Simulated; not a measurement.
# COH2, r2SCAN: a self-consistent calculation at fixed positions

Program: an electronic-structure code (development build), plane waves with its own PAW datasets. The system is an isolated atom, molecule or cluster in a periodic box.

## Input

Lengths are in Å, energies in eV and positions fractional. Keys for the starting density, mixing and convergence are left out.

```yaml
crystal:
  lattice:
    - [11.07344, 0.0, 0.0]
    - [0.0, 11.313821, 0.0]
    - [0.0, 0.0, 10.401032]
  atoms:
    - { symbol: C, position: [0.497060037, 0.510544789, 0.478090226], spin: 1.0 }
    - { symbol: O, position: [0.417941445, 0.57483046, 0.536531844], spin: 1.0 }
    - { symbol: H, position: [0.469494719, 0.42516954, 0.463468156], spin: 0.0 }
    - { symbol: H, position: [0.582058555, 0.509986561, 0.522519072], spin: 0.0 }
kpoints:
  mp_grid: { grid: [1, 1, 1], shift: [0.0, 0.0, 0.0] }
magnetization:
  spin_polarized: true
scf:
  occupations: { method: fermi_dirac }
hamiltonian:
  pseudopotentials: { kind: paw }
  xc: r2scan
basis:
  ecutwfc: 500
```

## Result

- Free energy: -849.3912 eV per cell, -212.3478 eV per atom (its zero depends on the PAW datasets)
- Energy extrapolated to zero smearing: -849.3912 eV per cell
- Valence electrons: 12
- k-points at the start of the run: 1
- Spin: collinear, with every site's spin moment under 0.01 μB

Electrons near each atom are the smooth valence density's integral over a sphere (radii in Å: C 1.06, O 0.95, H 0.66). The spheres may overlap, only waves up to 11 Å⁻¹ are summed, and the values aren't ionic charges.

| Atom | Electrons |
|---|---|
| C 1 | 4.83 |
| O 2 | 5.77 |
| H 3 | 0.97 |
| H 4 | 0.93 |

Long-wave Fourier components of the smooth valence density, as its integral over the cell times exp(-iG·r), in electrons:

| h k l | d, Å | Re | Im |
|---|---|---|---|
| 0 1 0 | 11.314 | -10.8 | 2.69 |
| 1 0 0 | 11.073 | -10.7 | -2.83 |
| 0 0 1 | 10.401 | -11.3 | 0.81 |
| 1 1 0 | 7.914 | 10.9 | 0.16 |
| 1 -1 0 | 7.914 | 8.42 | 4.67 |
| 0 1 1 | 7.657 | 9.55 | -3.20 |
| 0 1 -1 | 7.657 | 11.0 | -1.88 |
| 1 0 1 | 7.581 | 10.7 | 2.05 |
| 1 0 -1 | 7.581 | 9.51 | 3.27 |
| 1 1 1 | 6.298 | -10.2 | 0.66 |
| 1 1 -1 | 6.298 | -10.4 | -0.94 |
| 1 -1 1 | 6.298 | -9.06 | -4.22 |
| 1 -1 -1 | 6.298 | -6.87 | -4.58 |
| 0 2 0 | 5.657 | 7.88 | -4.43 |

This state isn't known to be the ground state.
